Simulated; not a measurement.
# I6Y2, PBE: a self-consistent calculation at fixed positions

Program: an electronic-structure code (development build), plane waves with its own PAW datasets. The cell is strained, with displaced atoms. It was generated, and needn't be a real material.

## Input

Lengths are in Å, energies in eV and positions fractional. Keys for the starting density, mixing and convergence are left out.

```yaml
crystal:
  lattice:
    - [7.474099, -0.04755, -0.048123]
    - [-3.778229, 6.463311, 0.141698]
    - [-3.795515, 2.29657, 6.801317]
  atoms:
    - { symbol: I, position: [0.0784, 0.589039, 0.244842] }
    - { symbol: I, position: [0.418551, 0.245959, 0.246219] }
    - { symbol: I, position: [0.745819, 0.926091, 0.247513] }
    - { symbol: I, position: [0.920321, 0.41949, 0.747241] }
    - { symbol: I, position: [0.591021, 0.764698, 0.755742] }
    - { symbol: I, position: [0.247596, 0.072086, 0.754287] }
    - { symbol: "Y", position: [0.181196, 0.838794, 0.507313] }
    - { symbol: "Y", position: [0.828868, 0.166609, 0.510954] }
kpoints:
  mp_grid: { grid: [3, 3, 3], shift: [0.0, 0.5, 0.0] }
magnetization:
  spin_polarized: false
scf:
  occupations: { method: gaussian, width: 0.0394 }
  lower_state_search: "off"
hamiltonian:
  pseudopotentials: { kind: paw }
  xc: pbe
basis:
  ecutwfc: 420
```

## Result

- Free energy: -52785.9493 eV per cell, -6598.2437 eV per atom (its zero depends on the PAW datasets)
- Energy extrapolated to zero smearing: -52785.9493 eV per cell
- Valence electrons: 124
- k-points at the start of the run: 14
- Spin: not polarised

Electrons near each atom are the smooth valence density's integral over a sphere (radii in Å: I 1.40, Y 1.40). The spheres may overlap, only waves up to 11 Å⁻¹ are summed, and the values aren't ionic charges.

| Atom | Electrons |
|---|---|
| I 1 | 15.13 |
| I 2 | 15.16 |
| I 3 | 15.12 |
| I 4 | 15.16 |
| I 5 | 15.18 |
| I 6 | 15.14 |
| Y 7 | 8.80 |
| Y 8 | 8.82 |

Long-wave Fourier components of the smooth valence density, as the integral over the cell of the density times exp(-iG·r), in electrons:

| h k l | d, Å | Re | Im |
|---|---|---|---|
| 0 0 1 | 6.734 | -16.3 | 0.95 |
| 1 -1 -1 | 6.240 | 10.6 | 0.12 |
| 1 0 0 | 6.139 | 8.29 | 0.63 |
| 0 1 0 | 6.068 | 11.7 | 0.62 |
| 0 1 1 | 5.521 | -9.19 | 1.73 |
| 1 0 -1 | 5.405 | -7.92 | -1.55 |
| 1 -1 0 | 5.393 | -11.5 | -0.50 |
| 1 -1 -2 | 4.046 | -4.67 | -1.71 |
| 1 0 1 | 3.986 | -6.32 | 1.07 |
| 0 1 -1 | 3.904 | -5.41 | -0.44 |
| 1 -2 -1 | 3.741 | -23.2 | -0.24 |
| 2 -1 -1 | 3.737 | -21.8 | -0.13 |
| 1 1 0 | 3.701 | -23.6 | 0.25 |
| 0 1 2 | 3.480 | 3.02 | -0.13 |

This state isn't known to be the ground state.
